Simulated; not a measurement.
# Cl2GaLi, r2SCAN0: a self-consistent calculation at fixed positions

Program: an electronic-structure code (development build), plane waves with its own PAW datasets. The cell is a known structure type with other elements put in, at an estimated volume. It was generated, and needn't be a real material.

## Input

Lengths are in Å, energies in eV and positions fractional. Keys for the starting density, mixing and convergence are left out.

```yaml
crystal:
  lattice:
    - [3.562969, 0.0, 0.0]
    - [-1.781485, 3.085622, 0.0]
    - [-1.781485, 1.028541, 5.901362]
  atoms:
    - { symbol: Cl, position: [0.2417, 0.7583, 0.7251] }
    - { symbol: Cl, position: [0.7583, 0.2417, 0.2749] }
    - { symbol: Ga, position: [0.5, 0.5, 0.5] }
    - { symbol: Li, position: [0.0, 0.0, 0.0] }
kpoints:
  mp_grid: { grid: [4, 4, 2], shift: [0, 0, 0] }
magnetization:
  spin_polarized: false
scf:
  occupations: { method: fermi_dirac }
hamiltonian:
  pseudopotentials: { kind: paw }
  xc: r2scan0
basis:
  ecutwfc: 500
```

## Result

The hybrid ran on the mesh above. Its free energy and density were then corrected to a 6×6×3 mesh, by adding the change that an r2SCAN run showed between the two meshes.

- Free energy: -6163.4944 eV per cell, -1540.8736 eV per atom (its zero depends on the PAW datasets)
- Valence electrons: 30
- k-points at the start of the run: 14
- Spin: not polarised

Electrons near each atom are the smooth valence density's integral over a sphere (radii in Å: Cl 1.28, Ga 1.40, Li 1.40). The spheres may overlap, only waves up to 11 Å⁻¹ are summed, and the values aren't ionic charges.

| Atom | Electrons |
|---|---|
| Cl 1 | 6.42 |
| Cl 2 | 6.42 |
| Ga 3 | 12.27 |
| Li 4 | 2.59 |

Long-wave Fourier components of the smooth valence density, as its integral over the cell times exp(-iG·r), in electrons:

| h k l | d, Å | Re | Im |
|---|---|---|---|
| 0 0 1 | 5.901 | -11.0 | 0.00 |
| 1 -1 -1 | 3.040 | -7.00 | 0.00 |
| 1 0 0 | 3.040 | -7.00 | 0.00 |
| 0 1 0 | 3.040 | -7.00 | 0.00 |
| 0 0 2 | 2.951 | 4.25 | 0.00 |
| 1 0 -1 | 2.914 | 4.07 | 0.00 |
| 1 -1 0 | 2.914 | 4.07 | 0.00 |
| 0 1 1 | 2.914 | 4.07 | 0.00 |
| 1 -1 -2 | 2.531 | 15.2 | 0.00 |
| 1 0 1 | 2.531 | 15.2 | 0.00 |
| 0 1 -1 | 2.531 | 15.2 | 0.00 |
| 0 1 2 | 2.326 | -5.14 | 0.00 |
| 1 0 -2 | 2.326 | -5.14 | 0.00 |
| 1 -1 1 | 2.326 | -5.14 | 0.00 |

This state isn't known to be the ground state.
